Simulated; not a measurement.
# W2F6, r2SCAN: a self-consistent calculation at fixed positions

Program: an electronic-structure code (development build), plane waves with its own PAW datasets. The cell is a known structure type with other elements put in, at an estimated volume. It was generated, and needn't be a real material.

## Input

Lengths are in Å, energies in eV and positions fractional. Keys for the starting density, mixing and convergence are left out.

```yaml
crystal:
  lattice:
    - [5.6874993, 0.0, 0.0]
    - [0.0, 5.6874993, 0.0]
    - [0.0, 0.0, 4.22001767]
  atoms:
    - { symbol: W, position: [0.25, 0.25, 0.9336] }
    - { symbol: W, position: [0.75, 0.75, 0.0664] }
    - { symbol: F, position: [0.0, 0.0, 0.0] }
    - { symbol: F, position: [0.5, 0.0, 0.0] }
    - { symbol: F, position: [0.5, 0.5, 0.0] }
    - { symbol: F, position: [0.0, 0.5, 0.0] }
    - { symbol: F, position: [0.25, 0.25, 0.494] }
    - { symbol: F, position: [0.75, 0.75, 0.506] }
kpoints:
  mp_grid: { grid: [3, 3, 4], shift: [0.5, 0.5, 0.0] }
magnetization:
  spin_polarized: false
scf:
  occupations: { method: fermi_dirac }
  lower_state_search: "off"
hamiltonian:
  pseudopotentials: { kind: paw }
  xc: r2scan
basis:
  ecutwfc: 500
```

## Result

- Free energy: -25649.4768 eV per cell, -3206.1846 eV per atom (its zero depends on the PAW datasets)
- Energy extrapolated to zero smearing: -25649.3331 eV per cell
- Valence electrons: 70
- k-points at the start of the run: 9
- Spin: not polarised

Electrons near each atom are the smooth valence density's integral over a sphere (radii in Å: W 1.40, F 0.96). The spheres may overlap, only waves up to 11 Å⁻¹ are summed, and the values aren't ionic charges.

| Atom | Electrons |
|---|---|
| W 1 | 12.78 |
| W 2 | 12.78 |
| F 3 | 6.79 |
| F 4 | 6.79 |
| F 5 | 6.79 |
| F 6 | 6.79 |
| F 7 | 6.81 |
| F 8 | 6.81 |

Long-wave Fourier components of the smooth valence density, as its integral over the cell times exp(-iG·r), in electrons:

| h k l | d, Å | Re | Im |
|---|---|---|---|
| 0 0 1 | 4.220 | 30.2 | 0.00 |
| 1 1 0 | 4.022 | -30.9 | 0.00 |
| 1 -1 0 | 4.022 | 30.9 | 0.00 |
| 0 1 1 | 3.389 | 6.25 | 0.00 |
| 0 1 -1 | 3.389 | -6.25 | 0.00 |
| 1 0 1 | 3.389 | 6.25 | 0.00 |
| 1 0 -1 | 3.389 | -6.25 | 0.00 |
| 1 1 1 | 2.911 | -2.17 | 0.00 |
| 1 1 -1 | 2.911 | -2.17 | 0.00 |
| 1 -1 1 | 2.911 | 2.17 | 0.00 |
| 1 -1 -1 | 2.911 | 2.17 | 0.00 |
| 0 2 0 | 2.844 | -3.13 | 0.00 |
| 2 0 0 | 2.844 | -3.13 | 0.00 |
| 0 2 1 | 2.358 | 18.0 | 0.00 |

This state isn't known to be the ground state.
